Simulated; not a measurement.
# N2TeU2, a composed functional: a self-consistent calculation at fixed positions

Program: an electronic-structure code (development build), plane waves with its own PAW datasets. The cell is a known structure type with other elements put in, at an estimated volume. It was generated, and needn't be a real material.

## Input

Lengths are in Å, energies in eV and positions fractional. Keys for the starting density, mixing and convergence are left out.

```yaml
crystal:
  lattice:
    - [0.0, 3.98095649, 0.0]
    - [3.98095649, 0.0, 0.0]
    - [1.99047874, 1.99047874, -6.30678526]
  atoms:
    - { symbol: "N", position: [0.25, 0.75, 0.5] }
    - { symbol: "N", position: [0.75, 0.25, 0.5] }
    - { symbol: Te, position: [0.0, 0.0, 0.0] }
    - { symbol: U, position: [0.344, 0.344, 0.312] }
    - { symbol: U, position: [0.656, 0.656, 0.688] }
kpoints:
  mp_grid: { grid: [5, 5, 3], shift: [0.0, 0.0, 0.5] }
magnetization:
  spin_polarized: false
scf:
  occupations: { method: gaussian, width: 0.19 }
  lower_state_search: "off"
hamiltonian:
  pseudopotentials: { kind: paw }
  xc: { exchange: b88, correlation: lyp }
basis:
  ecutwfc: 420
```

## Result

- Free energy: -36020.3272 eV per cell, -7204.0654 eV per atom (its zero depends on the PAW datasets)
- Energy extrapolated to zero smearing: -36020.1429 eV per cell
- Valence electrons: 54
- k-points at the start of the run: 24
- Spin: not polarised

Electrons near each atom are the smooth valence density's integral over a sphere (radii in Å: N 1.02, Te 1.40, U 1.40). The spheres may overlap, only waves up to 11 Å⁻¹ are summed, and the values aren't ionic charges.

| Atom | Electrons |
|---|---|
| N 1 | 4.98 |
| N 2 | 4.98 |
| Te 3 | 14.23 |
| U 4 | 10.98 |
| U 5 | 10.98 |

Long-wave Fourier components of the smooth valence density, as the integral over the cell of the density times exp(-iG·r), in electrons:

| h k l | d, Å | Re | Im |
|---|---|---|---|
| 0 0 1 | 6.307 | -3.75 | 0.00 |
| 0 1 0 | 3.796 | 2.89 | 0.00 |
| 0 1 1 | 3.796 | 2.89 | 0.00 |
| 1 0 0 | 3.796 | 2.89 | 0.00 |
| 1 0 1 | 3.796 | 2.89 | 0.00 |
| 0 0 2 | 3.153 | 8.71 | 0.00 |
| 0 1 2 | 2.891 | 19.2 | 0.00 |
| 0 1 -1 | 2.891 | 19.2 | 0.00 |
| 1 0 2 | 2.891 | 19.2 | 0.00 |
| 1 0 -1 | 2.891 | 19.2 | 0.00 |
| 1 1 1 | 2.815 | 12.0 | 0.00 |
| 1 -1 0 | 2.815 | 12.0 | 0.00 |
| 1 1 0 | 2.571 | 11.1 | 0.00 |
| 1 1 2 | 2.571 | 11.1 | 0.00 |

This state isn't known to be the ground state.
